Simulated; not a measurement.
# VIr3, a composed functional: a self-consistent calculation at fixed positions

Program: an electronic-structure code (development build), plane waves with its own PAW datasets. The cell matches entry 1538096 of the Crystallography Open Database, at 1.004 times its volume per atom.

## Input

Lengths are in Å, energies in eV and positions fractional. Keys for the starting density, mixing and convergence are left out.

```yaml
crystal:
  lattice:
    - [3.814419, 0.0, 0.0]
    - [0.0, 3.814419, 0.0]
    - [0.0, 0.0, 3.814419]
  atoms:
    - { symbol: V, position: [0.0, 0.0, 0.0], spin: 1.4 }
    - { symbol: Ir, position: [0.0, 0.5, 0.5], spin: 0.7 }
    - { symbol: Ir, position: [0.5, 0.0, 0.5], spin: 0.7 }
    - { symbol: Ir, position: [0.5, 0.5, 0.0], spin: 0.7 }
  symmetry: { detect: false, time_reversal: true }
kpoints:
  mp_grid: { grid: [3, 3, 3], shift: [0, 0, 0] }
magnetization:
  spin_polarized: true
scf:
  occupations: { method: fermi_dirac, width: 0.1332 }
hamiltonian:
  pseudopotentials: { kind: paw }
  xc:
    exchange: pbe
    correlation: pbe
    exx: [{ coeff: 0.205, omega: 0.55 }, { coeff: 0.091 }]
basis:
  ecutwfc: 420
```

## Result

The hybrid ran on the mesh above. Its free energy and density were then corrected to a 5×5×5 mesh, by adding the change that a PBE run showed between the two meshes.

- Free energy: -38720.6413 eV per cell, -9680.1603 eV per atom (its zero depends on the PAW datasets)
- Valence electrons: 64
- k-points at the start of the run: 14
- Spin: collinear
- Total spin moment of the cell: about 0.2 μB

Electrons near each atom are the smooth valence density's integral over a sphere (radii in Å: V 1.40, Ir 1.40). The spheres may overlap, only waves up to 11 Å⁻¹ are summed, and the values aren't ionic charges. The spin moments are the program's own, from other spheres that don't overlap.

| Atom | Electrons | Spin moment, μB |
|---|---|---|
| V 1 | 12.45 | -0.13 |
| Ir 2 | 16.26 | 0.11 |
| Ir 3 | 16.26 | 0.11 |
| Ir 4 | 16.26 | 0.11 |

Long-wave Fourier components of the smooth valence density, as its integral over the cell times exp(-iG·r), in electrons:

| h k l | d, Å | Re | Im |
|---|---|---|---|
| 0 0 1 | 3.814 | -2.42 | 0.00 |
| 0 1 0 | 3.814 | -2.42 | 0.00 |
| 1 0 0 | 3.814 | -2.42 | 0.00 |
| 0 1 1 | 2.697 | -1.26 | 0.00 |
| 0 1 -1 | 2.697 | -1.26 | 0.00 |
| 1 0 1 | 2.697 | -1.26 | 0.00 |
| 1 0 -1 | 2.697 | -1.26 | 0.00 |
| 1 1 0 | 2.697 | -1.26 | 0.00 |
| 1 -1 0 | 2.697 | -1.26 | 0.00 |
| 1 1 1 | 2.202 | 26.2 | 0.00 |
| 1 1 -1 | 2.202 | 26.2 | 0.00 |
| 1 -1 1 | 2.202 | 26.2 | 0.00 |
| 1 -1 -1 | 2.202 | 26.2 | 0.00 |
| 0 0 2 | 1.907 | 20.7 | 0.00 |

This state isn't known to be the ground state.
